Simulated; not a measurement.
# YBr6LiCs2, a composed functional: a self-consistent calculation at fixed positions

Program: an electronic-structure code (development build), plane waves with its own PAW datasets. The cell is a known structure type with other elements put in, at an estimated volume. It was generated, and needn't be a real material.

## Input

Lengths are in Å, energies in eV and positions fractional. Keys for the starting density, mixing and convergence are left out.

```yaml
crystal:
  lattice:
    - [0.0, 5.433052, 5.433052]
    - [5.433052, 0.0, 5.433052]
    - [5.433052, 5.433052, 0.0]
  atoms:
    - { symbol: "Y", position: [0.0, 0.0, 0.0] }
    - { symbol: Br, position: [0.74954, 0.25046, 0.25046] }
    - { symbol: Br, position: [0.25046, 0.74954, 0.25046] }
    - { symbol: Br, position: [0.25046, 0.74954, 0.74954] }
    - { symbol: Br, position: [0.74954, 0.25046, 0.74954] }
    - { symbol: Br, position: [0.25046, 0.25046, 0.74954] }
    - { symbol: Br, position: [0.74954, 0.74954, 0.25046] }
    - { symbol: Li, position: [0.5, 0.5, 0.5] }
    - { symbol: Cs, position: [0.25, 0.25, 0.25] }
    - { symbol: Cs, position: [0.75, 0.75, 0.75] }
kpoints:
  mp_grid: { grid: [3, 3, 3], shift: [0.0, 0.0, 0.0] }
magnetization:
  spin_polarized: false
scf:
  occupations: { method: fermi_dirac }
  lower_state_search: "off"
hamiltonian:
  pseudopotentials: { kind: paw }
  xc: { exchange: { b88: 0.78, rpw86: 0.22 }, correlation: pbe }
basis:
  ecutwfc: 420
```

## Result

- Free energy: -32292.7923 eV per cell, -3229.2792 eV per atom (its zero depends on the PAW datasets)
- Energy extrapolated to zero smearing: -32292.7923 eV per cell
- Valence electrons: 74
- k-points at the start of the run: 4
- Spin: not polarised

Electrons near each atom are the smooth valence density's integral over a sphere (radii in Å: Y 1.40, Br 1.40, Li 1.40, Cs 1.40). The spheres may overlap, only waves up to 11 Å⁻¹ are summed, and the values aren't ionic charges.

| Atom | Electrons |
|---|---|
| Y 1 | 8.91 |
| Br 2 | 6.15 |
| Br 3 | 6.15 |
| Br 4 | 6.15 |
| Br 5 | 6.15 |
| Br 6 | 6.15 |
| Br 7 | 6.15 |
| Li 8 | 2.54 |
| Cs 9 | 6.68 |
| Cs 10 | 6.68 |

Long-wave Fourier components of the smooth valence density, as the integral over the cell of the density times exp(-iG·r), in electrons:

| h k l | d, Å | Re | Im |
|---|---|---|---|
| 0 0 1 | 6.274 | 6.24 | 0.00 |
| 0 1 0 | 6.274 | 6.24 | 0.00 |
| 1 0 0 | 6.274 | 6.24 | 0.00 |
| 1 1 1 | 6.274 | 6.24 | 0.00 |
| 0 1 1 | 5.433 | 9.13 | 0.00 |
| 1 0 1 | 5.433 | 9.13 | 0.00 |
| 1 1 0 | 5.433 | 9.13 | 0.00 |
| 0 1 -1 | 3.842 | 9.14 | 0.00 |
| 1 0 -1 | 3.842 | 9.14 | 0.00 |
| 1 1 2 | 3.842 | 9.14 | 0.00 |
| 1 -1 0 | 3.842 | 9.14 | 0.00 |
| 1 2 1 | 3.842 | 9.14 | 0.00 |
| 2 1 1 | 3.842 | 9.14 | 0.00 |
| 0 1 2 | 3.276 | 3.86 | 0.00 |

This state isn't known to be the ground state.
